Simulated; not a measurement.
# Fe2Rb2S4, r2SCAN: a self-consistent calculation at fixed positions

Program: an electronic-structure code (development build), plane waves with its own PAW datasets. The cell matches entry 1008341 of the Crystallography Open Database, at 0.993 times its volume per atom.

## Input

Lengths are in Å, energies in eV and positions fractional. Keys for the starting density, mixing and convergence are left out.

```yaml
crystal:
  lattice:
    - [3.61424858, 5.86760411, 0.0]
    - [3.61424858, -5.86760411, 0.0]
    - [2.03882531, 0.0, -5.04626923]
  atoms:
    - { symbol: Fe, position: [0.0, 0.0, 0.75] }
    - { symbol: Fe, position: [0.0, 0.0, 0.25] }
    - { symbol: Rb, position: [0.355, 0.645, 0.75] }
    - { symbol: Rb, position: [0.645, 0.355, 0.25] }
    - { symbol: S, position: [0.312, 0.106, 0.9] }
    - { symbol: S, position: [0.894, 0.688, 0.6] }
    - { symbol: S, position: [0.688, 0.894, 0.1] }
    - { symbol: S, position: [0.106, 0.312, 0.4] }
kpoints:
  mp_grid: { grid: [3, 3, 4], shift: [0.0, 0.0, 0.0] }
magnetization:
  spin_polarized: true
scf:
  occupations: { method: fermi_dirac }
hamiltonian:
  pseudopotentials: { kind: paw }
  xc: r2scan
basis:
  ecutwfc: 500
```

## Result

- Free energy: -19159.2408 eV per cell, -2394.9051 eV per atom (its zero depends on the PAW datasets)
- Energy extrapolated to zero smearing: -19159.2400 eV per cell
- Valence electrons: 74
- k-points at the start of the run: 19 (the crystal's symmetry wasn't imposed)
- Spin: collinear
- Total spin moment of the cell: about 0.0 μB

Electrons near each atom are the smooth valence density's integral over a sphere (radii in Å: Fe 1.40, Rb 1.40, S 1.32). The spheres may overlap, only waves up to 11 Å⁻¹ are summed, and the values aren't ionic charges. The spin moments are the program's own, from other spheres that don't overlap.

| Atom | Electrons | Spin moment, μB |
|---|---|---|
| Fe 1 | 15.60 | -3.38 |
| Fe 2 | 15.60 | 3.38 |
| Rb 3 | 7.46 | 0.00 |
| Rb 4 | 7.46 | 0.00 |
| S 5 | 5.35 | 0.01 |
| S 6 | 5.35 | 0.01 |
| S 7 | 5.35 | -0.01 |
| S 8 | 5.35 | 0.00 |

Long-wave Fourier components of the smooth valence density, as its integral over the cell times exp(-iG·r), in electrons:

| h k l | d, Å | Re | Im |
|---|---|---|---|
| 1 -1 0 | 5.868 | 30.6 | 0.00 |
| 0 1 0 | 5.820 | 24.0 | 0.00 |
| 1 0 0 | 5.820 | 24.0 | 0.00 |
| 0 1 1 | 4.630 | -3.09 | 0.00 |
| 1 0 1 | 4.630 | 3.09 | 0.00 |
| 1 -1 1 | 3.826 | -2.07 | 0.00 |
| 1 -1 -1 | 3.826 | 2.07 | 0.00 |
| 2 -1 0 | 3.378 | 31.4 | 0.00 |
| 1 -2 0 | 3.378 | 31.4 | 0.00 |
| 1 1 0 | 3.351 | 22.5 | 0.00 |
| 1 0 -1 | 3.316 | -14.4 | 0.00 |
| 0 1 -1 | 3.316 | 14.4 | 0.00 |
| 2 -1 1 | 3.090 | -3.07 | 0.00 |
| 1 -2 -1 | 3.090 | 3.07 | 0.00 |

This state isn't known to be the ground state.
